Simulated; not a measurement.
# Cu4ZnSi, a composed functional: a self-consistent calculation at fixed positions

Program: an electronic-structure code (development build), plane waves with its own PAW datasets. The cell is a known structure type with other elements put in, at an estimated volume. It was generated, and needn't be a real material.

## Input

Lengths are in Å, energies in eV and positions fractional. Keys for the starting density, mixing and convergence are left out.

```yaml
crystal:
  lattice:
    - [0.0, 3.398295, 3.398295]
    - [3.398295, 0.0, 3.398295]
    - [3.398295, 3.398295, 0.0]
  atoms:
    - { symbol: Cu, position: [0.625, 0.625, 0.625] }
    - { symbol: Cu, position: [0.125, 0.625, 0.625] }
    - { symbol: Cu, position: [0.625, 0.625, 0.125] }
    - { symbol: Cu, position: [0.625, 0.125, 0.625] }
    - { symbol: Zn, position: [0.0, 0.0, 0.0] }
    - { symbol: Si, position: [0.25, 0.25, 0.25] }
kpoints:
  mp_grid: { grid: [5, 5, 5], shift: [0.0, 0.0, 0.0] }
magnetization:
  spin_polarized: false
scf:
  occupations: { method: fermi_dirac }
  lower_state_search: "off"
hamiltonian:
  pseudopotentials: { kind: paw }
  xc: { exchange: r2scan, correlation: pbe }
basis:
  ecutwfc: 500
```

## Result

- Free energy: -30485.8318 eV per cell, -5080.9720 eV per atom (its zero depends on the PAW datasets)
- Energy extrapolated to zero smearing: -30485.8133 eV per cell
- Valence electrons: 92
- k-points at the start of the run: 10
- Spin: not polarised

Electrons near each atom are the smooth valence density's integral over a sphere (radii in Å: Cu 1.40, Zn 1.40, Si 1.40). The spheres may overlap, only waves up to 11 Å⁻¹ are summed, and the values aren't ionic charges.

| Atom | Electrons |
|---|---|
| Cu 1 | 18.93 |
| Cu 2 | 18.93 |
| Cu 3 | 18.93 |
| Cu 4 | 18.93 |
| Zn 5 | 11.21 |
| Si 6 | 3.04 |

Long-wave Fourier components of the smooth valence density, as its integral over the cell times exp(-iG·r), in electrons:

| h k l | d, Å | Re | Im |
|---|---|---|---|
| 0 1 0 | 3.924 | -13.3 | 21.0 |
| 1 0 0 | 3.924 | -13.3 | 21.0 |
| 1 1 1 | 3.924 | -13.3 | -21.0 |
| 0 0 1 | 3.924 | -13.3 | 21.0 |
| 1 1 0 | 3.398 | 7.55 | 0.00 |
| 0 1 1 | 3.398 | 7.55 | 0.00 |
| 1 0 1 | 3.398 | 7.55 | 0.00 |
| 1 -1 0 | 2.403 | 7.71 | 0.00 |
| 1 2 1 | 2.403 | 7.71 | 0.00 |
| 2 1 1 | 2.403 | 7.71 | 0.00 |
| 0 1 -1 | 2.403 | 7.71 | 0.00 |
| 1 0 -1 | 2.403 | 7.71 | 0.00 |
| 1 1 2 | 2.403 | 7.71 | 0.00 |
| 0 2 1 | 2.049 | 22.9 | 16.4 |

This state isn't known to be the ground state.
